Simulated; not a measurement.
# Co4B4, r2SCAN +U: a self-consistent calculation at fixed positions

Program: an electronic-structure code (development build), plane waves with its own PAW datasets. The cell matches entry 1010478 of the Crystallography Open Database, at 1.034 times its volume per atom.

## Input

Lengths are in Å, energies in eV and positions fractional. Keys for the starting density, mixing and convergence are left out.

```yaml
crystal:
  lattice:
    - [3.99161241, 0.0, 0.0]
    - [0.0, 5.3009179, 0.0]
    - [0.0, 0.0, 3.34353147]
  atoms:
    - { symbol: Co, position: [0.125, 0.18, 0.25] }
    - { symbol: Co, position: [0.875, 0.82, 0.75] }
    - { symbol: Co, position: [0.625, 0.32, 0.75] }
    - { symbol: Co, position: [0.375, 0.68, 0.25] }
    - { symbol: B, position: [0.64, 0.037, 0.25] }
    - { symbol: B, position: [0.36, 0.963, 0.75] }
    - { symbol: B, position: [0.14, 0.463, 0.75] }
    - { symbol: B, position: [0.86, 0.537, 0.25] }
kpoints:
  mp_grid: { grid: [5, 4, 5], shift: [0.5, 0.0, 0.0] }
magnetization:
  spin_polarized: false
scf:
  occupations: { method: fermi_dirac, width: 0.0626 }
  lower_state_search: "off"
hamiltonian:
  pseudopotentials: { kind: paw }
  xc: r2scan
  hubbard:
    projectors: all-electron-ortho-atomic
    sites: [{ species: Co, l: d, u_eff: 4.67 }]
basis:
  ecutwfc: 500
```

## Result

- Free energy: -21137.9476 eV per cell, -2642.2434 eV per atom (its zero depends on the PAW datasets)
- Energy extrapolated to zero smearing: -21137.9353 eV per cell
- Valence electrons: 80
- k-points at the start of the run: 27
- Spin: not polarised

Electrons near each atom are the smooth valence density's integral over a sphere (radii in Å: Co 1.39, B 1.15). The spheres may overlap, only waves up to 11 Å⁻¹ are summed, and the values aren't ionic charges.

| Atom | Electrons |
|---|---|
| Co 1 | 17.22 |
| Co 2 | 17.22 |
| Co 3 | 17.22 |
| Co 4 | 17.22 |
| B 5 | 2.89 |
| B 6 | 2.89 |
| B 7 | 2.89 |
| B 8 | 2.89 |

Eigenvalues of the Hubbard occupation matrices (for one spin):

- Co 1 3d: 0.70 0.77 0.78 0.82 0.90
- Co 2 3d: 0.70 0.77 0.78 0.82 0.90
- Co 3 3d: 0.70 0.77 0.78 0.82 0.90
- Co 4 3d: 0.70 0.77 0.78 0.82 0.90

Long-wave Fourier components of the smooth valence density, as its integral over the cell times exp(-iG·r), in electrons:

| h k l | d, Å | Re | Im |
|---|---|---|---|
| 1 1 0 | 3.189 | 12.2 | 0.00 |
| 1 -1 0 | 3.189 | 12.2 | 0.00 |
| 0 2 0 | 2.651 | -26.5 | 0.00 |
| 1 0 1 | 2.563 | -29.8 | 0.00 |
| 1 0 -1 | 2.563 | 29.8 | 0.00 |
| 1 1 1 | 2.308 | -27.2 | 0.00 |
| 1 1 -1 | 2.308 | 27.2 | 0.00 |
| 1 -1 1 | 2.308 | 27.2 | 0.00 |
| 1 -1 -1 | 2.308 | -27.2 | 0.00 |
| 1 2 0 | 2.208 | -21.8 | 0.00 |
| 1 -2 0 | 2.208 | 21.8 | 0.00 |
| 0 2 1 | 2.077 | -31.4 | 0.00 |
| 0 2 -1 | 2.077 | 31.4 | 0.00 |
| 2 0 0 | 1.996 | -0.36 | 0.00 |

This state isn't known to be the ground state.
